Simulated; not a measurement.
# Sm2C2, PBE: a self-consistent calculation at fixed positions

Program: an electronic-structure code (development build), plane waves with its own PAW datasets. The cell is a known structure type with other elements put in, at an estimated volume. It was generated, and needn't be a real material.

## Input

Lengths are in Å, energies in eV and positions fractional. Keys for the starting density, mixing and convergence are left out.

```yaml
crystal:
  lattice:
    - [0.0, 2.56219053, 2.56219053]
    - [5.12438106, 0.0, 5.12438106]
    - [2.56219053, 2.56219053, 0.0]
  atoms:
    - { symbol: Sm, position: [0.0, 0.0, 0.0] }
    - { symbol: Sm, position: [0.0, 0.5, 0.0] }
    - { symbol: C, position: [0.25, 0.125, 0.25] }
    - { symbol: C, position: [0.25, 0.625, 0.25] }
kpoints:
  mp_grid: { grid: [6, 3, 6], shift: [0.0, 0.5, 0.0] }
magnetization:
  spin_polarized: true
scf:
  occupations: { method: fermi_dirac }
hamiltonian:
  pseudopotentials: { kind: paw }
  xc: pbe
basis:
  ecutwfc: 420
```

## Result

- Free energy: -16987.0077 eV per cell, -4246.7519 eV per atom (its zero depends on the PAW datasets)
- Energy extrapolated to zero smearing: -16986.8110 eV per cell
- Valence electrons: 40
- k-points at the start of the run: 56 (the crystal's symmetry wasn't imposed)
- Spin: collinear
- Total spin moment of the cell: about 0.0 μB

Electrons near each atom are the smooth valence density's integral over a sphere (radii in Å: Sm 1.40, C 1.06). The spheres may overlap, only waves up to 11 Å⁻¹ are summed, and the values aren't ionic charges. The spin moments are the program's own, from other spheres that don't overlap.

| Atom | Electrons | Spin moment, μB |
|---|---|---|
| Sm 1 | 14.23 | -4.86 |
| Sm 2 | 14.23 | 4.86 |
| C 3 | 3.85 | 0.14 |
| C 4 | 3.85 | -0.14 |

Long-wave Fourier components of the smooth valence density, as its integral over the cell times exp(-iG·r), in electrons:

| h k l | d, Å | Re | Im |
|---|---|---|---|
| 0 0 1 | 2.959 | 17.1 | -4.97 |
| 0 2 0 | 2.959 | 17.1 | -4.97 |
| 1 0 0 | 2.959 | 17.1 | -4.97 |
| 1 2 1 | 2.959 | 17.1 | 4.97 |
| 0 2 1 | 2.562 | 10.7 | 0.00 |
| 1 0 1 | 2.562 | 10.7 | 0.00 |
| 1 2 0 | 2.562 | 10.7 | 0.00 |
| 1 4 1 | 1.812 | 10.1 | 0.00 |
| 2 2 1 | 1.812 | 10.1 | 0.00 |
| 0 2 -1 | 1.812 | 10.1 | 0.00 |
| 1 0 -1 | 1.812 | 10.1 | 0.00 |
| 1 2 2 | 1.812 | 10.1 | 0.00 |
| 1 -2 0 | 1.812 | 10.1 | 0.00 |
| 0 2 2 | 1.545 | 5.52 | 1.00 |

This state isn't known to be the ground state. An open f shell has many self-consistent states, and a run often ends in a higher one.
